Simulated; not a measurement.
# Si2Cl4Tl2, r2SCAN with spin-orbit coupling: a self-consistent calculation at fixed positions

Program: an electronic-structure code (development build), plane waves with its own PAW datasets. The cell is a known structure type with other elements put in, then strained and with its atoms displaced. It was generated, and needn't be a real material.

## Input

Lengths are in Å, energies in eV and positions fractional. Keys for the starting density, mixing and convergence are left out.

```yaml
crystal:
  lattice:
    - [0.021865, -0.017364, 6.608044]
    - [4.092782, -4.086235, 3.328105]
    - [4.076248, 4.091566, -3.301258]
  atoms:
    - { symbol: Si, position: [0.739186, 0.509514, 0.492698] }
    - { symbol: Si, position: [0.255987, 0.501567, 0.502312] }
    - { symbol: Cl, position: [0.669992, 0.50773, 0.834532] }
    - { symbol: Cl, position: [0.16323, 0.166563, 0.500809] }
    - { symbol: Cl, position: [0.331227, 0.506949, 0.155051] }
    - { symbol: Cl, position: [0.83807, 0.839043, 0.498643] }
    - { symbol: Tl, position: [0.248399, 0.997729, 0.005477] }
    - { symbol: Tl, position: [0.760999, 0.99319, 0.997983] }
kpoints:
  mp_grid: { grid: [4, 3, 3], shift: [0.5, 0.0, 0.0] }
magnetization:
  noncollinear: true
  spin_orbit: true
scf:
  occupations: { method: fermi_dirac, width: 0.018 }
hamiltonian:
  pseudopotentials: { kind: paw_fr }
  xc: r2scan
basis:
  ecutwfc: 500
```

## Result

- Free energy: -28462.4507 eV per cell, -3557.8063 eV per atom (its zero depends on the PAW datasets)
- Energy extrapolated to zero smearing: -28462.4498 eV per cell
- Valence electrons: 62
- k-points at the start of the run: 18
- Spin: spinor wavefunctions, with every site's spin moment under 0.01 μB

Electrons near each atom are the smooth valence density's integral over a sphere (radii in Å: Si 1.40, Cl 1.28, Tl 1.40). The spheres may overlap, only waves up to 11 Å⁻¹ are summed, and the values aren't ionic charges.

| Atom | Electrons |
|---|---|
| Si 1 | 2.78 |
| Si 2 | 2.76 |
| Cl 3 | 6.18 |
| Cl 4 | 6.17 |
| Cl 5 | 6.18 |
| Cl 6 | 6.18 |
| Tl 7 | 11.19 |
| Tl 8 | 11.19 |

Long-wave Fourier components of the smooth valence density, as its integral over the cell times exp(-iG·r), in electrons:

| h k l | d, Å | Re | Im |
|---|---|---|---|
| 0 0 1 | 5.777 | 10.6 | -0.14 |
| 0 1 0 | 5.769 | 10.5 | 1.21 |
| 1 1 0 | 5.154 | 0.87 | -0.16 |
| 1 1 -1 | 5.149 | 0.71 | 0.34 |
| 1 0 0 | 5.122 | 0.94 | -0.05 |
| 1 0 -1 | 5.121 | 0.85 | -0.18 |
| 0 1 1 | 4.084 | 11.5 | 0.40 |
| 0 1 -1 | 4.080 | 11.5 | 1.02 |
| 2 1 -1 | 3.304 | -1.60 | -0.56 |
| 1 2 0 | 3.207 | -11.1 | 0.66 |
| 1 2 -1 | 3.204 | 11.7 | -0.77 |
| 1 1 1 | 3.203 | 11.1 | -0.19 |
| 1 1 -2 | 3.199 | -10.0 | 0.98 |
| 1 0 1 | 3.194 | -11.1 | -0.21 |

This state isn't known to be the ground state.
